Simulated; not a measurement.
# O6Sr2MoMn, PBE +U: a self-consistent calculation at fixed positions

Program: an electronic-structure code (development build), plane waves with its own PAW datasets. The cell is a known structure type with other elements put in, at an estimated volume. It was generated, and needn't be a real material.

## Input

Lengths are in Å, energies in eV and positions fractional. Keys for the starting density, mixing and convergence are left out.

```yaml
crystal:
  lattice:
    - [0.0, 4.03843396, 4.03843396]
    - [4.03843396, 0.0, 4.03843396]
    - [4.03843396, 4.03843396, 0.0]
  atoms:
    - { symbol: O, position: [0.736, 0.264, 0.264] }
    - { symbol: O, position: [0.264, 0.736, 0.264] }
    - { symbol: O, position: [0.264, 0.736, 0.736] }
    - { symbol: O, position: [0.736, 0.264, 0.736] }
    - { symbol: O, position: [0.264, 0.264, 0.736] }
    - { symbol: O, position: [0.736, 0.736, 0.264] }
    - { symbol: Sr, position: [0.25, 0.25, 0.25] }
    - { symbol: Sr, position: [0.75, 0.75, 0.75] }
    - { symbol: Mo, position: [0.5, 0.5, 0.5], spin: 2.0 }
    - { symbol: Mn, position: [0.0, 0.0, 0.0], spin: 4.5 }
kpoints:
  mp_grid: { grid: [4, 4, 4], shift: [0.0, 0.0, 0.0] }
magnetization:
  spin_polarized: true
scf:
  occupations: { method: fermi_dirac }
  lower_state_search: "off"
hamiltonian:
  pseudopotentials: { kind: paw }
  xc: pbe
  hubbard:
    projectors: all-electron-ortho-atomic
    sites: [{ species: Mn, l: d, u: 3.71, j: 0.77 }]
basis:
  ecutwfc: 420
```

## Result

- Free energy: -19355.6869 eV per cell, -1935.5687 eV per atom (its zero depends on the PAW datasets)
- Energy extrapolated to zero smearing: -19355.6796 eV per cell
- Valence electrons: 85
- k-points at the start of the run: 8
- Spin: collinear
- Total spin moment of the cell: about 5.0 μB

Electrons near each atom are the smooth valence density's integral over a sphere (radii in Å: O 0.95, Sr 1.40, Mo 1.40, Mn 1.40). The spheres may overlap, only waves up to 11 Å⁻¹ are summed, and the values aren't ionic charges. The spin moments are the program's own, from other spheres that don't overlap.

| Atom | Electrons | Spin moment, μB |
|---|---|---|
| O 1 | 5.73 | 0.03 |
| O 2 | 5.73 | 0.03 |
| O 3 | 5.73 | 0.03 |
| O 4 | 5.73 | 0.03 |
| O 5 | 5.73 | 0.03 |
| O 6 | 5.73 | 0.03 |
| Sr 7 | 7.98 | 0.00 |
| Sr 8 | 7.98 | 0.00 |
| Mo 9 | 13.92 | 0.06 |
| Mn 10 | 14.33 | 4.11 |

Eigenvalues of the Hubbard occupation matrices (spin up; spin down):

- Mn 10 3d: 0.98 0.98 0.99 0.99 0.99; 0.04 0.04 0.04 0.11 0.11

Long-wave Fourier components of the smooth valence density, as the integral over the cell of the density times exp(-iG·r), in electrons:

| h k l | d, Å | Re | Im |
|---|---|---|---|
| 0 0 1 | 4.663 | -0.73 | 0.00 |
| 0 1 0 | 4.663 | -0.73 | 0.00 |
| 1 0 0 | 4.663 | -0.73 | 0.00 |
| 1 1 1 | 4.663 | -0.73 | 0.00 |
| 0 1 1 | 4.038 | 19.7 | 0.00 |
| 1 0 1 | 4.038 | 19.7 | 0.00 |
| 1 1 0 | 4.038 | 19.7 | 0.00 |
| 0 1 -1 | 2.856 | 17.3 | 0.00 |
| 1 0 -1 | 2.856 | 17.3 | 0.00 |
| 1 1 2 | 2.856 | 17.3 | 0.00 |
| 1 2 1 | 2.856 | 17.3 | 0.00 |
| 1 -1 0 | 2.856 | 17.3 | 0.00 |
| 2 1 1 | 2.856 | 17.3 | 0.00 |
| 0 1 2 | 2.435 | 3.82 | 0.00 |

This state isn't known to be the ground state.
